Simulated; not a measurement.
# YCl6LiCs2, PBE: a self-consistent calculation at fixed positions

Program: an electronic-structure code (development build), plane waves with its own PAW datasets. The cell is strained, with displaced atoms. It was generated, and needn't be a real material.

## Input

Lengths are in Å, energies in eV and positions fractional. Keys for the starting density, mixing and convergence are left out.

```yaml
crystal:
  lattice:
    - [0.000264, 5.204705, 5.205304]
    - [5.204903, 3.0e-05, 5.205538]
    - [5.20424, 5.204277, 0.000693]
  atoms:
    - { symbol: "Y", position: [0.994006, 0.002582, 0.999485] }
    - { symbol: Cl, position: [0.744653, 0.250468, 0.248164] }
    - { symbol: Cl, position: [0.257714, 0.742197, 0.240031] }
    - { symbol: Cl, position: [0.248488, 0.738414, 0.763438] }
    - { symbol: Cl, position: [0.763722, 0.248498, 0.743341] }
    - { symbol: Cl, position: [0.247419, 0.243206, 0.755301] }
    - { symbol: Cl, position: [0.732892, 0.756401, 0.251484] }
    - { symbol: Li, position: [0.513124, 0.491415, 0.501553] }
    - { symbol: Cs, position: [0.263503, 0.24306, 0.260932] }
    - { symbol: Cs, position: [0.740776, 0.764414, 0.745528] }
kpoints:
  mp_grid: { grid: [3, 3, 3], shift: [0.0, 0.0, 0.0] }
magnetization:
  spin_polarized: false
scf:
  occupations: { method: fermi_dirac, width: 0.0145 }
  lower_state_search: "off"
hamiltonian:
  pseudopotentials: { kind: paw }
  xc: pbe
basis:
  ecutwfc: 420
```

## Result

- Free energy: -21893.2048 eV per cell, -2189.3205 eV per atom (its zero depends on the PAW datasets)
- Energy extrapolated to zero smearing: -21893.2048 eV per cell
- Valence electrons: 74
- k-points at the start of the run: 14
- Spin: not polarised

Electrons near each atom are the smooth valence density's integral over a sphere (radii in Å: Y 1.40, Cl 1.28, Li 1.40, Cs 1.40). The spheres may overlap, only waves up to 11 Å⁻¹ are summed, and the values aren't ionic charges.

| Atom | Electrons |
|---|---|
| Y 1 | 8.91 |
| Cl 2 | 6.26 |
| Cl 3 | 6.25 |
| Cl 4 | 6.26 |
| Cl 5 | 6.28 |
| Cl 6 | 6.26 |
| Cl 7 | 6.26 |
| Li 8 | 2.54 |
| Cs 9 | 6.69 |
| Cs 10 | 6.69 |

Long-wave Fourier components of the smooth valence density, as its integral over the cell times exp(-iG·r), in electrons:

| h k l | d, Å | Re | Im |
|---|---|---|---|
| 1 1 1 | 6.010 | 7.56 | 0.26 |
| 0 1 0 | 6.010 | 6.89 | -0.27 |
| 1 0 0 | 6.010 | 4.80 | 0.44 |
| 0 0 1 | 6.009 | 6.42 | 0.03 |
| 1 1 0 | 5.205 | 9.70 | 0.03 |
| 1 0 1 | 5.205 | 9.75 | 0.98 |
| 0 1 1 | 5.204 | 9.67 | 1.24 |
| 1 2 1 | 3.681 | 7.68 | -1.10 |
| 2 1 1 | 3.680 | 7.68 | -0.53 |
| 1 -1 0 | 3.680 | 7.58 | 1.69 |
| 0 1 -1 | 3.680 | 7.61 | 0.60 |
| 1 0 -1 | 3.680 | 7.68 | -2.23 |
| 1 1 2 | 3.680 | 7.70 | -0.83 |
| 2 2 1 | 3.139 | 4.07 | 0.41 |

This state isn't known to be the ground state.
